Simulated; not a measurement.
# In4O6, r2SCAN: a self-consistent calculation at fixed positions

Program: an electronic-structure code (development build), plane waves with its own PAW datasets. The cell is disordered. It was generated, and needn't be a real material.

## Input

Lengths are in Å, energies in eV and positions fractional. Keys for the starting density, mixing and convergence are left out.

```yaml
crystal:
  lattice:
    - [5.865547, -0.720286, -0.542568]
    - [-0.655645, 4.702718, -0.287353]
    - [-0.229134, 0.321188, 5.305966]
  atoms:
    - { symbol: In, position: [0.097562, 0.411673, 0.970927] }
    - { symbol: In, position: [0.897162, 0.854257, 0.186544] }
    - { symbol: In, position: [0.297041, 0.167329, 0.567564] }
    - { symbol: In, position: [0.434947, 0.987442, 0.091198] }
    - { symbol: O, position: [0.344047, 0.692815, 0.692947] }
    - { symbol: O, position: [0.109643, 0.540986, 0.415224] }
    - { symbol: O, position: [0.794975, 0.515111, 0.520079] }
    - { symbol: O, position: [0.68463, 0.105357, 0.505599] }
    - { symbol: O, position: [0.670792, 0.768252, 0.702643] }
    - { symbol: O, position: [0.682408, 0.328534, 0.81632] }
kpoints:
  mp_grid: { grid: [3, 4, 4], shift: [0.0, 0.5, 0.5] }
magnetization:
  spin_polarized: false
scf:
  occupations: { method: fermi_dirac, width: 0.1173 }
  lower_state_search: "off"
hamiltonian:
  pseudopotentials: { kind: paw }
  xc: r2scan
basis:
  ecutwfc: 500
```

## Result

- Free energy: -25838.1725 eV per cell, -2583.8173 eV per atom (its zero depends on the PAW datasets)
- Energy extrapolated to zero smearing: -25838.0574 eV per cell
- Valence electrons: 88
- k-points at the start of the run: 24
- Spin: not polarised

Electrons near each atom are the smooth valence density's integral over a sphere (radii in Å: In 1.40, O 0.95). The spheres may overlap, only waves up to 11 Å⁻¹ are summed, and the values aren't ionic charges.

| Atom | Electrons |
|---|---|
| In 1 | 11.37 |
| In 2 | 11.36 |
| In 3 | 11.34 |
| In 4 | 11.39 |
| O 5 | 5.46 |
| O 6 | 5.46 |
| O 7 | 5.33 |
| O 8 | 5.38 |
| O 9 | 5.29 |
| O 10 | 5.45 |

Long-wave Fourier components of the smooth valence density, as its integral over the cell times exp(-iG·r), in electrons:

| h k l | d, Å | Re | Im |
|---|---|---|---|
| 1 0 0 | 5.685 | 0.08 | -2.21 |
| 0 0 1 | 5.265 | -3.08 | 4.21 |
| 0 1 0 | 4.603 | 2.58 | -1.14 |
| 1 0 -1 | 4.175 | 2.90 | 8.17 |
| 1 -1 0 | 4.122 | -9.01 | -1.14 |
| 1 0 1 | 3.612 | 4.00 | -12.7 |
| 0 1 -1 | 3.520 | -3.66 | 12.4 |
| 0 1 1 | 3.413 | 8.72 | -7.87 |
| 1 -1 -1 | 3.374 | -0.83 | 7.65 |
| 1 1 0 | 3.204 | -20.9 | 3.68 |
| 1 -1 1 | 3.131 | -7.46 | 5.46 |
| 1 1 -1 | 2.871 | -12.0 | -4.99 |
| 2 0 0 | 2.842 | -9.04 | 1.52 |
| 2 -1 0 | 2.748 | 12.8 | 9.78 |

This state isn't known to be the ground state.
